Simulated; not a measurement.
# Zr8C4S4, a composed functional: a self-consistent calculation at fixed positions

Program: an electronic-structure code (development build), plane waves with its own PAW datasets. The cell is a slab in vacuum. It was generated, and needn't be a real material.

## Input

Lengths are in Å, energies in eV and positions fractional. Keys for the starting density, mixing and convergence are left out.

```yaml
crystal:
  lattice:
    - [3.486864, 0.0, 0.0]
    - [-2.186596, 12.567539, 0.0]
    - [0.0, 0.0, 13.776559]
  atoms:
    - { symbol: Zr, position: [0.793663, 0.073134, 0.187607] }
    - { symbol: Zr, position: [0.236457, 0.017575, 0.390251] }
    - { symbol: Zr, position: [0.997532, 0.564435, 0.15299] }
    - { symbol: Zr, position: [0.487013, 0.517009, 0.359266] }
    - { symbol: Zr, position: [0.451649, 0.390767, 0.043064] }
    - { symbol: Zr, position: [0.890776, 0.341534, 0.240747] }
    - { symbol: Zr, position: [0.675666, 0.894409, 0.020572] }
    - { symbol: Zr, position: [0.108866, 0.853507, 0.209328] }
    - { symbol: C, position: [0.210268, 0.975533, 0.101659] }
    - { symbol: C, position: [0.695276, 0.939425, 0.304569] }
    - { symbol: C, position: [0.430104, 0.467996, 0.204553] }
    - { symbol: C, position: [0.880408, 0.412048, 0.4092] }
    - { symbol: S, position: [0.830607, 0.237127, 0.091664] }
    - { symbol: S, position: [0.334571, 0.183054, 0.275018] }
    - { symbol: S, position: [0.605203, 0.727735, 0.119951] }
    - { symbol: S, position: [0.028468, 0.679901, 0.320977] }
kpoints:
  mp_grid: { grid: [5, 2, 1], shift: [0.0, 0.0, 0.0] }
magnetization:
  spin_polarized: false
scf:
  occupations: { method: fermi_dirac }
  lower_state_search: "off"
hamiltonian:
  pseudopotentials: { kind: paw }
  xc: { exchange: r2scan, correlation: pbe }
basis:
  ecutwfc: 500
```

## Result

- Free energy: -38194.7536 eV per cell, -2387.1721 eV per atom (its zero depends on the PAW datasets)
- Energy extrapolated to zero smearing: -38194.5518 eV per cell
- Valence electrons: 136
- k-points at the start of the run: 6
- Spin: not polarised

Electrons near each atom are the smooth valence density's integral over a sphere (radii in Å: Zr 1.40, C 1.06, S 1.32). The spheres may overlap, only waves up to 11 Å⁻¹ are summed, and the values aren't ionic charges.

| Atom | Electrons |
|---|---|
| Zr 1 | 10.19 |
| Zr 2 | 9.94 |
| Zr 3 | 10.09 |
| Zr 4 | 10.09 |
| Zr 5 | 9.88 |
| Zr 6 | 10.13 |
| Zr 7 | 10.04 |
| Zr 8 | 10.19 |
| C 9 | 3.82 |
| C 10 | 3.72 |
| C 11 | 3.94 |
| C 12 | 3.48 |
| S 13 | 5.61 |
| S 14 | 5.65 |
| S 15 | 5.60 |
| S 16 | 5.43 |

Long-wave Fourier components of the smooth valence density, as the integral over the cell of the density times exp(-iG·r), in electrons:

| h k l | d, Å | Re | Im |
|---|---|---|---|
| 0 0 1 | 13.777 | 26.1 | -93.6 |
| 0 1 0 | 12.568 | 0.34 | -2.20 |
| 0 1 1 | 9.285 | 0.00 | 3.23 |
| 0 1 -1 | 9.285 | 4.78 | 0.63 |
| 0 0 2 | 6.888 | -20.5 | -15.1 |
| 0 2 0 | 6.284 | 24.6 | 17.2 |
| 0 1 2 | 6.040 | 2.10 | 0.74 |
| 0 1 -2 | 6.040 | 0.25 | 2.79 |
| 0 2 1 | 5.717 | -3.88 | -0.16 |
| 0 2 -1 | 5.717 | -11.3 | 30.0 |
| 0 2 2 | 4.642 | 6.48 | 21.0 |
| 0 2 -2 | 4.642 | -1.47 | 0.37 |
| 0 0 3 | 4.592 | 4.59 | -10.9 |
| 0 1 3 | 4.313 | 1.29 | 2.61 |

This state isn't known to be the ground state.
